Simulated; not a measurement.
# RhCs2F6, PBE: a self-consistent calculation at fixed positions

Program: an electronic-structure code (development build), plane waves with its own PAW datasets. The cell is a known structure type with other elements put in, at an estimated volume. It was generated, and needn't be a real material.

## Input

Lengths are in Å, energies in eV and positions fractional. Keys for the starting density, mixing and convergence are left out.

```yaml
crystal:
  lattice:
    - [6.159507, 0.0, 0.0]
    - [-3.079753, 5.334292, 0.0]
    - [0.0, 0.0, 4.942131]
  atoms:
    - { symbol: Rh, position: [0.0, 0.0, 0.5] }
    - { symbol: Cs, position: [0.6667, 0.3333, 0.19957] }
    - { symbol: Cs, position: [0.3333, 0.6667, 0.80043] }
    - { symbol: F, position: [0.1497, 0.2995, 0.2862] }
    - { symbol: F, position: [0.7005, 0.8502, 0.2862] }
    - { symbol: F, position: [0.1498, 0.8503, 0.2862] }
    - { symbol: F, position: [0.2995, 0.1497, 0.7138] }
    - { symbol: F, position: [0.8502, 0.7005, 0.7138] }
    - { symbol: F, position: [0.8503, 0.1498, 0.7138] }
kpoints:
  mp_grid: { grid: [4, 4, 4], shift: [0.0, 0.0, 0.0] }
magnetization:
  spin_polarized: false
scf:
  occupations: { method: fermi_dirac }
  lower_state_search: "off"
hamiltonian:
  pseudopotentials: { kind: paw }
  xc: pbe
basis:
  ecutwfc: 420
```

## Result

- Free energy: -22598.0314 eV per cell, -2510.8924 eV per atom (its zero depends on the PAW datasets)
- Energy extrapolated to zero smearing: -22597.9011 eV per cell
- Valence electrons: 77
- k-points at the start of the run: 24
- Spin: not polarised

Electrons near each atom are the smooth valence density's integral over a sphere (radii in Å: Rh 1.40, Cs 1.40, F 0.96). The spheres may overlap, only waves up to 11 Å⁻¹ are summed, and the values aren't ionic charges.

| Atom | Electrons |
|---|---|
| Rh 1 | 17.05 |
| Cs 2 | 6.70 |
| Cs 3 | 6.70 |
| F 4 | 6.70 |
| F 5 | 6.70 |
| F 6 | 6.70 |
| F 7 | 6.70 |
| F 8 | 6.70 |
| F 9 | 6.70 |

Long-wave Fourier components of the smooth valence density, as the integral over the cell of the density times exp(-iG·r), in electrons:

| h k l | d, Å | Re | Im |
|---|---|---|---|
| 1 0 0 | 5.334 | 19.5 | 0.00 |
| 0 1 0 | 5.334 | 19.5 | 0.00 |
| 1 -1 0 | 5.334 | 19.4 | 0.00 |
| 0 0 1 | 4.942 | -18.9 | 0.00 |
| 1 0 1 | 3.625 | -16.3 | 0.00 |
| 1 0 -1 | 3.625 | -14.6 | 0.00 |
| 0 1 1 | 3.625 | -14.6 | 0.00 |
| 0 1 -1 | 3.625 | -16.3 | 0.00 |
| 1 -1 1 | 3.625 | -14.6 | 0.00 |
| 1 -1 -1 | 3.625 | -16.3 | 0.00 |
| 1 1 0 | 3.080 | 6.94 | -0.01 |
| 2 -1 0 | 3.080 | 6.94 | 0.01 |
| 1 -2 0 | 3.080 | 6.94 | -0.01 |
| 2 0 0 | 2.667 | -7.40 | 0.00 |

This state isn't known to be the ground state.
